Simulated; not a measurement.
# Cl2Ba2H2, PBE: a self-consistent calculation at fixed positions

Program: an electronic-structure code (development build), plane waves with its own PAW datasets. The cell is strained, with displaced atoms. It was generated, and needn't be a real material.

## Input

Lengths are in Å, energies in eV and positions fractional. Keys for the starting density, mixing and convergence are left out.

```yaml
crystal:
  lattice:
    - [4.478211, -0.066914, 0.035465]
    - [-0.066914, 4.60374, -0.031161]
    - [0.058419, -0.051331, 7.267111]
  atoms:
    - { symbol: Cl, position: [0.279027, 0.259636, 0.659028] }
    - { symbol: Cl, position: [0.757158, 0.770308, 0.326377] }
    - { symbol: Ba, position: [0.315187, 0.219826, 0.21235] }
    - { symbol: Ba, position: [0.764254, 0.731062, 0.766846] }
    - { symbol: H, position: [0.713844, 0.240633, 0.994658] }
    - { symbol: H, position: [0.264005, 0.792551, 0.955545] }
kpoints:
  mp_grid: { grid: [4, 4, 3], shift: [0.0, 0.5, 0.5] }
magnetization:
  spin_polarized: false
scf:
  occupations: { method: fermi_dirac }
  lower_state_search: "off"
hamiltonian:
  pseudopotentials: { kind: paw }
  xc: pbe
total_charge: -1
basis:
  ecutwfc: 420
```

## Result

- Free energy: -14090.5796 eV per cell, -2348.4299 eV per atom (its zero depends on the PAW datasets)
- Energy extrapolated to zero smearing: -14090.5230 eV per cell
- Valence electrons: 37
- k-points at the start of the run: 24
- Spin: not polarised

Electrons near each atom are the smooth valence density's integral over a sphere (radii in Å: Cl 1.28, Ba 1.40, H 0.66). The spheres may overlap, only waves up to 11 Å⁻¹ are summed, and the values aren't ionic charges.

| Atom | Electrons |
|---|---|
| Cl 1 | 6.26 |
| Cl 2 | 6.26 |
| Ba 3 | 7.44 |
| Ba 4 | 7.42 |
| H 5 | 0.64 |
| H 6 | 0.63 |

Long-wave Fourier components of the smooth valence density, as its integral over the cell times exp(-iG·r), in electrons:

| h k l | d, Å | Re | Im |
|---|---|---|---|
| 0 0 1 | 7.266 | -1.51 | 0.20 |
| 0 1 0 | 4.602 | 1.11 | -0.02 |
| 1 0 0 | 4.476 | -2.85 | 0.50 |
| 0 1 -1 | 3.912 | 2.26 | 1.95 |
| 0 1 1 | 3.864 | -1.53 | -2.52 |
| 1 0 1 | 3.838 | -1.46 | 1.24 |
| 1 0 -1 | 3.785 | 0.71 | -1.59 |
| 0 0 2 | 3.633 | -11.4 | -0.99 |
| 1 -1 0 | 3.257 | 13.2 | -3.47 |
| 1 1 0 | 3.163 | -13.1 | 2.20 |
| 1 -1 1 | 2.995 | -4.61 | -0.52 |
| 1 -1 -1 | 2.949 | -3.59 | -0.83 |
| 1 1 1 | 2.902 | 4.42 | -0.33 |
| 1 1 -1 | 2.898 | 3.10 | -0.87 |

This state isn't known to be the ground state.
